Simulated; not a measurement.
# Sc4B8, PBE: a self-consistent calculation at fixed positions

Program: an electronic-structure code (development build), plane waves with its own PAW datasets. The cell is a slab in vacuum. It was generated, and needn't be a real material.

## Input

Lengths are in Å, energies in eV and positions fractional. Keys for the starting density, mixing and convergence are left out.

```yaml
crystal:
  lattice:
    - [3.532929, 0.0, 0.0]
    - [0.030559, -3.116022, 0.0]
    - [0.0, 0.0, 26.88296031]
  atoms:
    - { symbol: Sc, position: [0.018216, 0.237637, 0.34966535] }
    - { symbol: Sc, position: [0.037311, 0.703977, 0.44922939] }
    - { symbol: Sc, position: [0.069878, 0.150864, 0.55035921] }
    - { symbol: Sc, position: [0.095015, 0.626325, 0.65151793] }
    - { symbol: B, position: [0.503214, 0.749537, 0.38497593] }
    - { symbol: B, position: [0.543522, 0.165735, 0.48335325] }
    - { symbol: B, position: [0.572677, 0.645861, 0.58597868] }
    - { symbol: B, position: [0.605109, 0.085623, 0.68381458] }
    - { symbol: B, position: [0.48665, 0.751339, 0.31618542] }
    - { symbol: B, position: [0.533247, 0.202192, 0.41827493] }
    - { symbol: B, position: [0.551154, 0.656922, 0.5145939] }
    - { symbol: B, position: [0.590866, 0.110149, 0.61968908] }
kpoints:
  mp_grid: { grid: [5, 6, 1], shift: [0.0, 0.5, 0.0] }
magnetization:
  spin_polarized: false
scf:
  occupations: { method: fermi_dirac, width: 0.1277 }
  lower_state_search: "off"
hamiltonian:
  pseudopotentials: { kind: paw }
  xc: pbe
efield:
  axis: 3
  dipole_correction: true
  amplitude: 0.214
basis:
  ecutwfc: 420
```

## Result

- Free energy: -9794.0838 eV per cell, -816.1736 eV per atom (its zero depends on the PAW datasets)
- Energy extrapolated to zero smearing: -9793.9669 eV per cell
- Valence electrons: 68
- k-points at the start of the run: 15
- Spin: not polarised

Electrons near each atom are the smooth valence density's integral over a sphere (radii in Å: Sc 1.40, B 1.15). The spheres may overlap, only waves up to 11 Å⁻¹ are summed, and the values aren't ionic charges.

| Atom | Electrons |
|---|---|
| Sc 1 | 9.80 |
| Sc 2 | 10.00 |
| Sc 3 | 9.90 |
| Sc 4 | 9.84 |
| B 5 | 3.22 |
| B 6 | 3.30 |
| B 7 | 3.14 |
| B 8 | 2.59 |
| B 9 | 2.49 |
| B 10 | 3.28 |
| B 11 | 3.18 |
| B 12 | 3.28 |

Long-wave Fourier components of the smooth valence density, as its integral over the cell times exp(-iG·r), in electrons:

| h k l | d, Å | Re | Im |
|---|---|---|---|
| 0 0 1 | 26.883 | -51.2 | 0.09 |
| 0 0 2 | 13.441 | 15.5 | 0.09 |
| 0 0 3 | 8.961 | 10.9 | -0.50 |
| 0 0 4 | 6.721 | -12.9 | 0.82 |
| 0 0 5 | 5.377 | -0.16 | -0.74 |
| 0 0 6 | 4.481 | 9.60 | 0.28 |
| 0 0 7 | 3.840 | -5.68 | 0.19 |
| 1 0 0 | 3.533 | 13.8 | -5.60 |
| 1 0 1 | 3.503 | -9.62 | 3.68 |
| 1 0 -1 | 3.503 | -11.8 | 4.85 |
| 1 0 2 | 3.417 | 1.82 | -0.38 |
| 1 0 -2 | 3.417 | 5.14 | -2.02 |
| 0 0 8 | 3.360 | -6.85 | -0.33 |
| 1 0 3 | 3.287 | 4.25 | -1.85 |

This state isn't known to be the ground state.
